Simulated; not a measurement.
# O10Mo2Cu2, r2SCAN: a self-consistent calculation at fixed positions

Program: an electronic-structure code (development build), plane waves with its own PAW datasets. The cell is a known structure type with other elements put in, at an estimated volume. It was generated, and needn't be a real material.

## Input

Lengths are in Å, energies in eV and positions fractional. Keys for the starting density, mixing and convergence are left out.

```yaml
crystal:
  lattice:
    - [6.52704382, 0.0, 0.0]
    - [0.0, 6.52704382, 0.0]
    - [0.0, 0.0, 4.21248065]
  atoms:
    - { symbol: O, position: [0.25, 0.25, 0.2327] }
    - { symbol: O, position: [0.75, 0.75, 0.7673] }
    - { symbol: O, position: [0.7034, 0.4623, 0.2597] }
    - { symbol: O, position: [0.0377, 0.7034, 0.2597] }
    - { symbol: O, position: [0.7966, 0.0377, 0.2597] }
    - { symbol: O, position: [0.4623, 0.7966, 0.2597] }
    - { symbol: O, position: [0.2966, 0.5377, 0.7403] }
    - { symbol: O, position: [0.9623, 0.2966, 0.7403] }
    - { symbol: O, position: [0.2034, 0.9623, 0.7403] }
    - { symbol: O, position: [0.5377, 0.2034, 0.7403] }
    - { symbol: Mo, position: [0.25, 0.75, 0.5] }
    - { symbol: Mo, position: [0.75, 0.25, 0.5] }
    - { symbol: Cu, position: [0.25, 0.25, 0.8395] }
    - { symbol: Cu, position: [0.75, 0.75, 0.1605] }
kpoints:
  mp_grid: { grid: [3, 3, 4], shift: [0.0, 0.0, 0.5] }
magnetization:
  spin_polarized: false
scf:
  occupations: { method: fermi_dirac, width: 0.0749 }
  lower_state_search: "off"
hamiltonian:
  pseudopotentials: { kind: paw }
  xc: r2scan
basis:
  ecutwfc: 500
```

## Result

- Free energy: -28869.9857 eV per cell, -2062.1418 eV per atom (its zero depends on the PAW datasets)
- Energy extrapolated to zero smearing: -28869.7728 eV per cell
- Valence electrons: 126
- k-points at the start of the run: 6
- Spin: not polarised

Electrons near each atom are the smooth valence density's integral over a sphere (radii in Å: O 0.95, Mo 1.40, Cu 1.40). The spheres may overlap, only waves up to 11 Å⁻¹ are summed, and the values aren't ionic charges.

| Atom | Electrons |
|---|---|
| O 1 | 5.52 |
| O 2 | 5.52 |
| O 3 | 5.77 |
| O 4 | 5.77 |
| O 5 | 5.77 |
| O 6 | 5.77 |
| O 7 | 5.77 |
| O 8 | 5.77 |
| O 9 | 5.77 |
| O 10 | 5.77 |
| Mo 11 | 14.62 |
| Mo 12 | 14.62 |
| Cu 13 | 19.72 |
| Cu 14 | 19.72 |

Long-wave Fourier components of the smooth valence density, as its integral over the cell times exp(-iG·r), in electrons:

| h k l | d, Å | Re | Im |
|---|---|---|---|
| 1 1 0 | 4.615 | -13.4 | 0.00 |
| 1 -1 0 | 4.615 | 13.4 | 0.00 |
| 0 0 1 | 4.213 | -3.63 | 0.00 |
| 0 1 1 | 3.539 | 30.1 | 0.00 |
| 0 1 -1 | 3.539 | -30.1 | 0.00 |
| 1 0 1 | 3.539 | 30.1 | 0.00 |
| 1 0 -1 | 3.539 | -30.1 | 0.00 |
| 0 2 0 | 3.264 | -53.7 | 0.00 |
| 2 0 0 | 3.264 | -53.7 | 0.00 |
| 1 1 1 | 3.111 | -32.5 | 0.00 |
| 1 1 -1 | 3.111 | -32.5 | 0.00 |
| 1 -1 1 | 3.111 | 32.5 | 0.00 |
| 1 -1 -1 | 3.111 | 32.5 | 0.00 |
| 0 2 1 | 2.580 | -2.46 | 0.00 |

This state isn't known to be the ground state.
